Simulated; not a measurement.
# I2O2Br2, a composed functional: a self-consistent calculation at fixed positions

Program: an electronic-structure code (development build), plane waves with its own PAW datasets. The cell is strained, with displaced atoms. It was generated, and needn't be a real material.

## Input

Lengths are in Å, energies in eV and positions fractional. Keys for the starting density, mixing and convergence are left out.

```yaml
crystal:
  lattice:
    - [4.078614, -0.033672, 0.054938]
    - [-0.030029, 3.664106, -0.082523]
    - [0.117353, -0.197656, 8.963052]
  atoms:
    - { symbol: I, position: [0.991192, 0.493276, 0.112862] }
    - { symbol: I, position: [0.498883, 0.007103, 0.887233] }
    - { symbol: O, position: [0.999445, 0.999147, 0.978478] }
    - { symbol: O, position: [0.496514, 0.493098, 0.023839] }
    - { symbol: Br, position: [0.999798, 0.008252, 0.333928] }
    - { symbol: Br, position: [0.506141, 0.500793, 0.662912] }
kpoints:
  mp_grid: { grid: [3, 3, 1], shift: [0, 0, 0] }
magnetization:
  spin_polarized: false
scf:
  occupations: { method: fermi_dirac }
hamiltonian:
  pseudopotentials: { kind: paw }
  xc:
    exchange: pbe
    correlation: pbe
    exx: [{ coeff: 0.286, omega: 0.504 }, { coeff: 0.048 }]
basis:
  ecutwfc: 420
```

## Result

The hybrid ran on the mesh above. Its free energy and density were then corrected to a 5×5×2 mesh, by adding the change that a PBE run showed between the two meshes.

- Free energy: -21728.9331 eV per cell, -3621.4889 eV per atom (its zero depends on the PAW datasets)
- Valence electrons: 60
- k-points at the start of the run: 5
- Spin: not polarised

Electrons near each atom are the smooth valence density's integral over a sphere (radii in Å: I 1.40, O 0.95, Br 1.40). The spheres may overlap, only waves up to 11 Å⁻¹ are summed, and the values aren't ionic charges.

| Atom | Electrons |
|---|---|
| I 1 | 15.13 |
| I 2 | 15.13 |
| O 3 | 5.71 |
| O 4 | 5.71 |
| Br 5 | 6.09 |
| Br 6 | 6.08 |

Long-wave Fourier components of the smooth valence density, as its integral over the cell times exp(-iG·r), in electrons:

| h k l | d, Å | Re | Im |
|---|---|---|---|
| 0 0 1 | 8.954 | 28.8 | -0.14 |
| 0 0 2 | 4.477 | 9.45 | -0.24 |
| 1 0 0 | 4.077 | -0.03 | 0.67 |
| 1 0 1 | 3.748 | 0.39 | -20.3 |
| 1 0 -1 | 3.675 | -0.29 | 20.5 |
| 0 1 0 | 3.661 | 0.00 | -1.35 |
| 0 1 -1 | 3.442 | 0.27 | -10.5 |
| 0 1 1 | 3.337 | -0.10 | 8.74 |
| 1 0 2 | 3.054 | 0.60 | -12.4 |
| 0 0 3 | 2.985 | 3.23 | 0.02 |
| 1 0 -2 | 2.976 | -0.75 | 12.2 |
| 0 1 -2 | 2.898 | -0.14 | -26.3 |
| 0 1 2 | 2.775 | 0.05 | 25.0 |
| 1 -1 0 | 2.745 | -5.50 | -0.65 |

This state isn't known to be the ground state.
